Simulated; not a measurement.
# Rh2O4, PBEsol +U: a self-consistent calculation at fixed positions

Program: an electronic-structure code (development build), plane waves with its own PAW datasets. The cell is a known structure type with other elements put in, at an estimated volume. It was generated, and needn't be a real material.

## Input

Lengths are in Å, energies in eV and positions fractional. Keys for the starting density, mixing and convergence are left out.

```yaml
crystal:
  lattice:
    - [4.57297192, 0.0, 0.0]
    - [0.0, 4.57297192, 0.0]
    - [0.0, 0.0, 3.00605076]
  atoms:
    - { symbol: Rh, position: [0.0, 0.0, 0.0], spin: 5.0 }
    - { symbol: Rh, position: [0.5, 0.5, 0.5], spin: 5.0 }
    - { symbol: O, position: [0.304, 0.304, 0.0] }
    - { symbol: O, position: [0.696, 0.696, 0.0] }
    - { symbol: O, position: [0.804, 0.196, 0.5] }
    - { symbol: O, position: [0.196, 0.804, 0.5] }
kpoints:
  mp_grid: { grid: [4, 4, 6], shift: [0.5, 0.5, 0.5] }
magnetization:
  spin_polarized: true
scf:
  occupations: { method: fermi_dirac, width: 0.0322 }
hamiltonian:
  pseudopotentials: { kind: paw }
  xc: pbesol
  hubbard:
    projectors: all-electron-ortho-atomic
    sites: [{ species: Rh, l: d, u_eff: 2.33 }]
basis:
  ecutwfc: 420
```

## Result

- Free energy: -14912.4031 eV per cell, -2485.4005 eV per atom (its zero depends on the PAW datasets)
- Energy extrapolated to zero smearing: -14912.3973 eV per cell
- Valence electrons: 58
- k-points at the start of the run: 9
- Spin: collinear
- Total spin moment of the cell: about 1.0 μB

Electrons near each atom are the smooth valence density's integral over a sphere (radii in Å: Rh 1.40, O 0.95). The spheres may overlap, only waves up to 11 Å⁻¹ are summed, and the values aren't ionic charges. The spin moments are the program's own, from other spheres that don't overlap.

| Atom | Electrons | Spin moment, μB |
|---|---|---|
| Rh 1 | 17.02 | 0.21 |
| Rh 2 | 17.02 | 0.21 |
| O 3 | 5.68 | 0.12 |
| O 4 | 5.68 | 0.12 |
| O 5 | 5.68 | 0.12 |
| O 6 | 5.68 | 0.12 |

Long-wave Fourier components of the smooth valence density, as its integral over the cell times exp(-iG·r), in electrons:

| h k l | d, Å | Re | Im |
|---|---|---|---|
| 1 1 0 | 3.234 | 24.2 | 0.00 |
| 1 -1 0 | 3.234 | 24.2 | 0.00 |
| 0 1 1 | 2.512 | 12.7 | 0.00 |
| 0 1 -1 | 2.512 | 12.7 | 0.00 |
| 1 0 1 | 2.512 | 12.7 | 0.00 |
| 1 0 -1 | 2.512 | 12.7 | 0.00 |
| 0 2 0 | 2.287 | 5.23 | 0.00 |
| 2 0 0 | 2.287 | 5.23 | 0.00 |
| 1 1 1 | 2.202 | -11.9 | 0.00 |
| 1 1 -1 | 2.202 | -11.9 | 0.00 |
| 1 -1 1 | 2.202 | 11.9 | 0.00 |
| 1 -1 -1 | 2.202 | 11.9 | 0.00 |
| 1 2 0 | 2.045 | 7.28 | 0.00 |
| 1 -2 0 | 2.045 | -7.28 | 0.00 |

This state isn't known to be the ground state.
